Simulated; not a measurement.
# Cs2Bi2Cd2Se6, PBE with spin-orbit coupling: a self-consistent calculation at fixed positions

Program: an electronic-structure code (development build), plane waves with its own PAW datasets. The cell is a known structure type with other elements put in, then strained and with its atoms displaced. It was generated, and needn't be a real material.

## Input

Lengths are in Å, energies in eV and positions fractional. Keys for the starting density, mixing and convergence are left out.

```yaml
crystal:
  lattice:
    - [4.290145, 0.002341, -0.003878]
    - [2.140703, -8.022701, 0.002966]
    - [0.010124, 0.006861, -11.226794]
  atoms:
    - { symbol: Cs, position: [0.74507, 0.518893, 0.761086] }
    - { symbol: Cs, position: [0.241518, 0.500803, 0.256561] }
    - { symbol: Bi, position: [0.991508, 0.997328, 0.99676] }
    - { symbol: Bi, position: [0.986401, 0.998835, 0.493073] }
    - { symbol: Cd, position: [0.474896, 0.073221, 0.750501] }
    - { symbol: Cd, position: [0.518218, 0.905672, 0.249995] }
    - { symbol: Se, position: [0.37081, 0.234197, 0.958663] }
    - { symbol: Se, position: [0.604116, 0.745555, 0.45602] }
    - { symbol: Se, position: [0.603118, 0.755188, 0.054524] }
    - { symbol: Se, position: [0.379826, 0.221075, 0.544174] }
    - { symbol: Se, position: [0.051134, 0.878063, 0.749079] }
    - { symbol: Se, position: [0.925349, 0.127823, 0.247742] }
kpoints:
  mp_grid: { grid: [4, 3, 2], shift: [0.5, 0.0, 0.0] }
magnetization:
  noncollinear: true
  spin_orbit: true
scf:
  occupations: { method: gaussian, width: 0.0109 }
hamiltonian:
  pseudopotentials: { kind: paw_fr }
  xc: pbe
basis:
  ecutwfc: 420
```

## Result

- Free energy: -85564.4786 eV per cell, -7130.3732 eV per atom (its zero depends on the PAW datasets)
- Energy extrapolated to zero smearing: -85564.4786 eV per cell
- Valence electrons: 184
- k-points at the start of the run: 12
- Spin: spinor wavefunctions, with every site's spin moment under 0.01 μB

Electrons near each atom are the smooth valence density's integral over a sphere (radii in Å: Cs 1.40, Bi 1.40, Cd 1.40, Se 1.40). The spheres may overlap, only waves up to 11 Å⁻¹ are summed, and the values aren't ionic charges.

| Atom | Electrons |
|---|---|
| Cs 1 | 6.69 |
| Cs 2 | 6.71 |
| Bi 3 | 12.67 |
| Bi 4 | 12.68 |
| Cd 5 | 18.82 |
| Cd 6 | 18.80 |
| Se 7 | 14.98 |
| Se 8 | 14.97 |
| Se 9 | 15.03 |
| Se 10 | 15.01 |
| Se 11 | 15.05 |
| Se 12 | 14.97 |

Long-wave Fourier components of the smooth valence density, as its integral over the cell times exp(-iG·r), in electrons:

| h k l | d, Å | Re | Im |
|---|---|---|---|
| 0 0 1 | 11.227 | 0.18 | -1.58 |
| 0 1 0 | 8.024 | 69.8 | 3.33 |
| 0 1 -1 | 6.532 | -13.6 | -3.03 |
| 0 1 1 | 6.524 | 13.0 | 1.82 |
| 0 0 2 | 5.613 | -4.26 | 0.51 |
| 0 1 -2 | 4.602 | -12.7 | -1.73 |
| 0 1 2 | 4.597 | -10.9 | -4.08 |
| 1 0 0 | 4.146 | -26.1 | -0.08 |
| 1 1 0 | 4.144 | -22.0 | -4.50 |
| 0 2 0 | 4.012 | -5.18 | -5.54 |
| 1 0 1 | 3.892 | 14.9 | 1.13 |
| 1 1 1 | 3.889 | -22.5 | -2.54 |
| 1 0 -1 | 3.886 | -13.6 | -2.04 |
| 1 1 -1 | 3.885 | 22.2 | 2.71 |

This state isn't known to be the ground state.
